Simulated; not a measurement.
# O8Ni2KP4Na4Hg, a composed functional: a self-consistent calculation at fixed positions

Program: an electronic-structure code (development build), plane waves with its own PAW datasets. The cell is a stack of two films. It was generated, and needn't be a real material.

## Input

Lengths are in Å, energies in eV and positions fractional. Keys for the starting density, mixing and convergence are left out.

```yaml
crystal:
  lattice:
    - [8.649647, 0.118117, -0.069212]
    - [-1.471535, -4.641951, 0.059391]
    - [-0.073394, -0.093387, 9.42969]
  atoms:
    - { symbol: O, position: [0.113455, 0.758765, 0.035434] }
    - { symbol: O, position: [0.052998, 0.205836, 0.161161] }
    - { symbol: O, position: [0.002208, 0.628273, 0.307581] }
    - { symbol: O, position: [0.67821, 0.668949, 0.399481] }
    - { symbol: O, position: [0.731784, 0.190854, 0.26796] }
    - { symbol: O, position: [0.764443, 0.684757, 0.110135] }
    - { symbol: Ni, position: [0.893288, 0.963605, 0.296728] }
    - { symbol: Ni, position: [0.890866, 0.459206, 0.134893] }
    - { symbol: K, position: [0.392494, 0.673562, 0.211141] }
    - { symbol: P, position: [0.147635, 0.079376, 0.015561] }
    - { symbol: P, position: [0.640334, 0.284565, 0.409689] }
    - { symbol: O, position: [0.337488, 0.177512, 0.057244] }
    - { symbol: O, position: [0.438993, 0.187885, 0.361411] }
    - { symbol: Na, position: [0.907149, 0.066518, 0.637572] }
    - { symbol: Na, position: [0.619352, 0.906149, 0.949051] }
    - { symbol: Hg, position: [0.298041, 0.761698, 0.543558] }
    - { symbol: P, position: [0.57088, 0.891865, 0.601713] }
    - { symbol: P, position: [0.037151, 0.606141, 0.493255] }
    - { symbol: Na, position: [0.462581, 0.350543, 0.752769] }
    - { symbol: Na, position: [0.052994, 0.634743, 0.854445] }
kpoints:
  mp_grid: { grid: [3, 4, 2], shift: [0.0, 0.5, 0.0] }
magnetization:
  spin_polarized: false
scf:
  occupations: { method: fermi_dirac, width: 0.0263 }
  lower_state_search: "off"
hamiltonian:
  pseudopotentials: { kind: paw }
  xc: { exchange: { b88: 0.17, rpbe: 0.83 }, correlation: pbe }
basis:
  ecutwfc: 420
```

## Result

- Free energy: -40603.9584 eV per cell, -2030.1979 eV per atom (its zero depends on the PAW datasets)
- Energy extrapolated to zero smearing: -40603.9414 eV per cell
- Valence electrons: 169
- k-points at the start of the run: 12
- Spin: not polarised

Electrons near each atom are the smooth valence density's integral over a sphere (radii in Å: O 0.95, Ni 1.38, K 1.40, P 1.39, Na 1.40, Hg 1.40). The spheres may overlap, only waves up to 11 Å⁻¹ are summed, and the values aren't ionic charges.

| Atom | Electrons |
|---|---|
| O 1 | 5.95 |
| O 2 | 5.64 |
| O 3 | 5.64 |
| O 4 | 5.56 |
| O 5 | 5.70 |
| O 6 | 5.53 |
| Ni 7 | 17.40 |
| Ni 8 | 17.96 |
| K 9 | 7.84 |
| P 10 | 7.24 |
| P 11 | 5.90 |
| O 12 | 5.74 |
| O 13 | 5.64 |
| Na 14 | 8.25 |
| Na 15 | 8.16 |
| Hg 16 | 18.91 |
| P 17 | 4.47 |
| P 18 | 5.05 |
| Na 19 | 8.20 |
| Na 20 | 8.77 |

Long-wave Fourier components of the smooth valence density, as its integral over the cell times exp(-iG·r), in electrons:

| h k l | d, Å | Re | Im |
|---|---|---|---|
| 0 0 1 | 9.427 | -1.70 | -39.9 |
| 1 0 0 | 8.209 | 20.2 | 8.89 |
| 1 0 -1 | 6.218 | -8.69 | 27.0 |
| 1 0 1 | 6.164 | 37.5 | -15.7 |
| 0 0 2 | 4.714 | -3.97 | -15.8 |
| 1 -1 0 | 4.711 | -15.1 | -1.72 |
| 0 1 0 | 4.621 | 3.73 | 20.7 |
| 1 -1 -1 | 4.257 | 5.60 | -7.74 |
| 0 1 1 | 4.182 | -13.0 | -8.65 |
| 1 -1 1 | 4.172 | 0.51 | -14.1 |
| 0 1 -1 | 4.117 | -8.50 | -11.0 |
| 2 0 0 | 4.105 | 12.2 | 29.3 |
| 1 0 -2 | 4.103 | -4.23 | -11.2 |
| 1 0 2 | 4.072 | -18.0 | -32.1 |

This state isn't known to be the ground state.
